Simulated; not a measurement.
# Rh6Lu2B2, PBE: a self-consistent calculation at fixed positions

Program: an electronic-structure code (development build), plane waves with its own PAW datasets. The cell is disordered. It was generated, and needn't be a real material.

## Input

Lengths are in Å, energies in eV and positions fractional. Keys for the starting density, mixing and convergence are left out.

```yaml
crystal:
  lattice:
    - [6.382199, 0.355036, -0.149809]
    - [0.759335, 5.870714, -0.021881]
    - [0.669749, -0.78527, 4.050309]
  atoms:
    - { symbol: Rh, position: [0.733536, 0.622578, 0.612304] }
    - { symbol: Rh, position: [0.027304, 0.805204, 0.3596] }
    - { symbol: Rh, position: [0.405241, 0.20459, 0.083553] }
    - { symbol: Rh, position: [0.560281, 0.791705, 0.186482] }
    - { symbol: Rh, position: [0.262976, 0.063963, 0.57702] }
    - { symbol: Rh, position: [0.788802, 0.007837, 0.884066] }
    - { symbol: Lu, position: [0.301286, 0.636679, 0.759888] }
    - { symbol: Lu, position: [0.961954, 0.395162, 0.014665] }
    - { symbol: B, position: [0.642105, 0.160772, 0.415555] }
    - { symbol: B, position: [0.927309, 0.179654, 0.45013] }
kpoints:
  mp_grid: { grid: [3, 3, 5], shift: [0.5, 0.0, 0.5] }
magnetization:
  spin_polarized: false
scf:
  occupations: { method: fermi_dirac }
  lower_state_search: "off"
hamiltonian:
  pseudopotentials: { kind: paw }
  xc: pbe
basis:
  ecutwfc: 420
```

## Result

- Free energy: -68191.9762 eV per cell, -6819.1976 eV per atom (its zero depends on the PAW datasets)
- Energy extrapolated to zero smearing: -68191.8218 eV per cell
- Valence electrons: 158
- k-points at the start of the run: 23
- Spin: not polarised

Electrons near each atom are the smooth valence density's integral over a sphere (radii in Å: Rh 1.40, Lu 1.40, B 1.15). The spheres may overlap, only waves up to 11 Å⁻¹ are summed, and the values aren't ionic charges.

| Atom | Electrons |
|---|---|
| Rh 1 | 16.61 |
| Rh 2 | 16.62 |
| Rh 3 | 16.46 |
| Rh 4 | 16.62 |
| Rh 5 | 16.60 |
| Rh 6 | 16.61 |
| Lu 7 | 23.06 |
| Lu 8 | 23.27 |
| B 9 | 2.66 |
| B 10 | 2.89 |

Long-wave Fourier components of the smooth valence density, as its integral over the cell times exp(-iG·r), in electrons:

| h k l | d, Å | Re | Im |
|---|---|---|---|
| 1 0 0 | 6.202 | 4.63 | -3.80 |
| 0 1 0 | 5.705 | 1.23 | 16.8 |
| 1 1 0 | 4.720 | -14.5 | -7.96 |
| 0 0 1 | 4.064 | 13.9 | 10.9 |
| 1 -1 0 | 3.819 | -5.85 | 6.52 |
| 1 0 1 | 3.686 | 8.74 | 8.41 |
| 0 1 -1 | 3.670 | -4.21 | -11.8 |
| 1 -1 1 | 3.176 | -36.8 | 29.5 |
| 1 0 -1 | 3.171 | -6.90 | 9.27 |
| 1 1 -1 | 3.142 | -11.2 | -12.0 |
| 2 0 0 | 3.101 | -6.69 | 22.0 |
| 0 1 1 | 3.039 | -14.2 | -32.0 |
| 1 1 1 | 3.022 | -13.9 | 23.7 |
| 2 1 0 | 3.001 | 11.4 | -15.2 |

This state isn't known to be the ground state.
